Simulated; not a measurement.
# As8Sr6, PBE: a self-consistent calculation at fixed positions

Program: an electronic-structure code (development build), plane waves with its own PAW datasets. The cell is a slab in vacuum. It was generated, and needn't be a real material.

## Input

Lengths are in Å, energies in eV and positions fractional. Keys for the starting density, mixing and convergence are left out.

```yaml
crystal:
  lattice:
    - [12.77324, 0.0, 0.0]
    - [2.006117, -7.703663, 0.0]
    - [0.0, 0.0, 16.436548]
  atoms:
    - { symbol: As, position: [0.19401, 0.289146, 0.165064] }
    - { symbol: As, position: [0.261922, 0.955185, 0.213277] }
    - { symbol: As, position: [0.506335, 0.362129, 0.010905] }
    - { symbol: As, position: [0.81323, 0.824169, 0.234304] }
    - { symbol: As, position: [0.095874, 0.874758, 0.229243] }
    - { symbol: As, position: [0.167516, 0.357895, 0.029752] }
    - { symbol: As, position: [0.597734, 0.959295, 0.188544] }
    - { symbol: As, position: [0.872121, 0.225092, 0.164719] }
    - { symbol: Sr, position: [0.078256, 0.032292, 0.049146] }
    - { symbol: Sr, position: [0.654193, 0.607077, 0.127421] }
    - { symbol: Sr, position: [0.30581, 0.576837, 0.107653] }
    - { symbol: Sr, position: [0.970525, 0.557172, 0.13858] }
    - { symbol: Sr, position: [0.739212, 0.013751, 0.041] }
    - { symbol: Sr, position: [0.374746, 0.075026, 0.050751] }
kpoints:
  mp_grid: { grid: [2, 3, 1], shift: [0.0, 0.5, 0.0] }
magnetization:
  spin_polarized: false
scf:
  occupations: { method: fermi_dirac }
  lower_state_search: "off"
hamiltonian:
  pseudopotentials: { kind: paw }
  xc: pbe
basis:
  ecutwfc: 420
```

## Result

- Free energy: -60115.5774 eV per cell, -4293.9698 eV per atom (its zero depends on the PAW datasets)
- Energy extrapolated to zero smearing: -60115.3218 eV per cell
- Valence electrons: 180
- k-points at the start of the run: 4
- Spin: not polarised

Electrons near each atom are the smooth valence density's integral over a sphere (radii in Å: As 1.40, Sr 1.40). The spheres may overlap, only waves up to 11 Å⁻¹ are summed, and the values aren't ionic charges.

| Atom | Electrons |
|---|---|
| As 1 | 14.12 |
| As 2 | 13.92 |
| As 3 | 13.79 |
| As 4 | 13.70 |
| As 5 | 13.84 |
| As 6 | 14.18 |
| As 7 | 13.81 |
| As 8 | 13.72 |
| Sr 9 | 8.02 |
| Sr 10 | 7.98 |
| Sr 11 | 8.02 |
| Sr 12 | 8.03 |
| Sr 13 | 7.97 |
| Sr 14 | 8.02 |

Long-wave Fourier components of the smooth valence density, as the integral over the cell of the density times exp(-iG·r), in electrons:

| h k l | d, Å | Re | Im |
|---|---|---|---|
| 0 0 1 | 16.436 | 104 | -116 |
| 1 0 0 | 12.361 | 14.0 | -17.3 |
| 1 0 1 | 9.879 | -7.53 | -35.3 |
| 1 0 -1 | 9.879 | 3.91 | 5.10 |
| 0 0 2 | 8.218 | -15.0 | -94.8 |
| 0 1 0 | 7.704 | 26.1 | -13.9 |
| 1 1 0 | 7.433 | -16.4 | 6.78 |
| 0 1 1 | 6.976 | 8.13 | -58.3 |
| 0 1 -1 | 6.976 | -10.5 | 1.94 |
| 1 0 2 | 6.844 | -30.5 | -20.5 |
| 1 0 -2 | 6.844 | -14.8 | -0.39 |
| 1 1 1 | 6.772 | -14.9 | 19.7 |
| 1 1 -1 | 6.772 | -6.44 | -4.24 |
| 2 0 0 | 6.181 | -22.3 | -21.0 |

This state isn't known to be the ground state.
